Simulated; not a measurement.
# Hg2Pr2Cs2Se6, revPBE +U: a self-consistent calculation at fixed positions

Program: an electronic-structure code (development build), plane waves with its own PAW datasets. The cell matches entry 4313798 of the Crystallography Open Database, at 1.035 times its volume per atom.

## Input

Lengths are in Å, energies in eV and positions fractional. Keys for the starting density, mixing and convergence are left out.

```yaml
crystal:
  lattice:
    - [4.388303, 0.0, 0.0]
    - [2.194151, -7.960361, 0.0]
    - [0.0, 0.0, -11.372912]
  atoms:
    - { symbol: Hg, position: [0.45597, 0.08806, 0.75] }
    - { symbol: Hg, position: [0.54403, 0.91194, 0.25] }
    - { symbol: Pr, position: [0.0, 0.0, 0.0] }
    - { symbol: Pr, position: [0.0, 0.0, 0.5] }
    - { symbol: Cs, position: [0.74318, 0.51364, 0.75] }
    - { symbol: Cs, position: [0.25682, 0.48636, 0.25] }
    - { symbol: Se, position: [0.37525, 0.2495, 0.95087] }
    - { symbol: Se, position: [0.62475, 0.7505, 0.45087] }
    - { symbol: Se, position: [0.62475, 0.7505, 0.04913] }
    - { symbol: Se, position: [0.37525, 0.2495, 0.54913] }
    - { symbol: Se, position: [0.0619, 0.8762, 0.75] }
    - { symbol: Se, position: [0.9381, 0.1238, 0.25] }
kpoints:
  mp_grid: { grid: [4, 3, 2], shift: [0.5, 0.5, 0.0] }
magnetization:
  spin_polarized: false
scf:
  occupations: { method: gaussian, width: 0.0689 }
hamiltonian:
  pseudopotentials: { kind: paw }
  xc: revpbe
  hubbard:
    projectors: all-electron-ortho-atomic
    sites: [{ species: Hg, l: d, u_eff: 2.39 }]
basis:
  ecutwfc: 420
```

## Result

- Free energy: -85739.3890 eV per cell, -7144.9491 eV per atom (its zero depends on the PAW datasets)
- Energy extrapolated to zero smearing: -85739.3148 eV per cell
- Valence electrons: 180
- k-points at the start of the run: 12 (the crystal's symmetry wasn't imposed)
- Spin: not polarised

Electrons near each atom are the smooth valence density's integral over a sphere (radii in Å: Hg 1.40, Pr 1.40, Cs 1.40, Se 1.40). The spheres may overlap, only waves up to 11 Å⁻¹ are summed, and the values aren't ionic charges.

| Atom | Electrons |
|---|---|
| Hg 1 | 18.62 |
| Hg 2 | 18.62 |
| Pr 3 | 10.36 |
| Pr 4 | 10.36 |
| Cs 5 | 6.71 |
| Cs 6 | 6.71 |
| Se 7 | 15.03 |
| Se 8 | 15.03 |
| Se 9 | 15.03 |
| Se 10 | 15.03 |
| Se 11 | 15.05 |
| Se 12 | 15.05 |

Eigenvalues of the Hubbard occupation matrices (for one spin):

- Hg 1 5d: 0.99 0.99 0.99 1.00 1.00
- Hg 2 5d: 0.99 0.99 0.99 1.00 1.00

Long-wave Fourier components of the smooth valence density, as its integral over the cell times exp(-iG·r), in electrons:

| h k l | d, Å | Re | Im |
|---|---|---|---|
| 0 1 0 | 7.960 | 60.7 | 0.00 |
| 0 1 1 | 6.522 | 14.9 | 0.00 |
| 0 1 -1 | 6.522 | -14.9 | 0.00 |
| 0 0 2 | 5.686 | -9.33 | 0.00 |
| 0 1 2 | 4.627 | -18.3 | 0.00 |
| 0 1 -2 | 4.627 | -18.3 | 0.00 |
| 1 0 0 | 4.231 | -26.9 | 0.00 |
| 1 1 0 | 4.231 | -26.9 | 0.00 |
| 0 2 0 | 3.980 | -12.6 | 0.00 |
| 1 0 1 | 3.965 | 19.5 | 0.00 |
| 1 0 -1 | 3.965 | -19.5 | 0.00 |
| 1 1 1 | 3.965 | -19.5 | 0.00 |
| 1 1 -1 | 3.965 | 19.5 | 0.00 |
| 0 2 1 | 3.757 | 2.74 | 0.00 |

This state isn't known to be the ground state.
